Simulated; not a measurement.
# F6Rb2Th, PBE: a self-consistent calculation at fixed positions

Program: an electronic-structure code (development build), plane waves with its own PAW datasets. The cell matches entry 2310863 of the Crystallography Open Database, at 1.009 times its volume per atom.

## Input

Lengths are in Å, energies in eV and positions fractional. Keys for the starting density, mixing and convergence are left out.

```yaml
crystal:
  lattice:
    - [3.434913, 5.94944, 0.0]
    - [-3.434913, 5.94944, 0.0]
    - [0.0, 0.0, 3.841085]
  atoms:
    - { symbol: F, position: [0.22, 0.78, 0.5] }
    - { symbol: F, position: [0.78, 0.0, 0.5] }
    - { symbol: F, position: [0.0, 0.22, 0.5] }
    - { symbol: Rb, position: [0.3333, 0.3334, 0.5] }
    - { symbol: Rb, position: [0.6667, 0.6666, 0.5] }
    - { symbol: F, position: [0.64, 0.36, 0.0] }
    - { symbol: F, position: [0.36, 0.0, 0.0] }
    - { symbol: F, position: [0.0, 0.64, 0.0] }
    - { symbol: Th, position: [0.0, 0.0, 0.0] }
kpoints:
  mp_grid: { grid: [3, 3, 5], shift: [0.0, 0.0, 0.0] }
magnetization:
  spin_polarized: false
scf:
  occupations: { method: methfessel_paxton, width: 0.0668 }
  lower_state_search: "off"
hamiltonian:
  pseudopotentials: { kind: paw }
  xc: pbe
basis:
  ecutwfc: 420
```

## Result

- Free energy: -24633.7468 eV per cell, -2737.0830 eV per atom (its zero depends on the PAW datasets)
- Energy extrapolated to zero smearing: -24633.7468 eV per cell
- Valence electrons: 72
- k-points at the start of the run: 12
- Spin: not polarised

Electrons near each atom are the smooth valence density's integral over a sphere (radii in Å: F 0.96, Rb 1.40, Th 1.40). The spheres may overlap, only waves up to 11 Å⁻¹ are summed, and the values aren't ionic charges.

| Atom | Electrons |
|---|---|
| F 1 | 6.72 |
| F 2 | 6.72 |
| F 3 | 6.72 |
| Rb 4 | 7.49 |
| Rb 5 | 7.49 |
| F 6 | 6.68 |
| F 7 | 6.68 |
| F 8 | 6.68 |
| Th 9 | 8.36 |

Long-wave Fourier components of the smooth valence density, as its integral over the cell times exp(-iG·r), in electrons:

| h k l | d, Å | Re | Im |
|---|---|---|---|
| 0 1 0 | 5.949 | 8.60 | 0.00 |
| 1 1 0 | 5.949 | 8.61 | 0.00 |
| 1 0 0 | 5.949 | 8.61 | 0.00 |
| 0 0 1 | 3.841 | -5.24 | 0.00 |
| 1 2 0 | 3.435 | 2.76 | -5.66 |
| 1 -1 0 | 3.435 | 2.76 | -5.66 |
| 2 1 0 | 3.435 | 2.76 | 5.66 |
| 0 1 1 | 3.227 | -0.51 | 0.00 |
| 0 1 -1 | 3.227 | -0.51 | 0.00 |
| 1 1 1 | 3.227 | -0.51 | 0.00 |
| 1 1 -1 | 3.227 | -0.51 | 0.00 |
| 1 0 1 | 3.227 | -0.51 | 0.00 |
| 1 0 -1 | 3.227 | -0.51 | 0.00 |
| 0 2 0 | 2.975 | -1.62 | 0.00 |

This state isn't known to be the ground state.
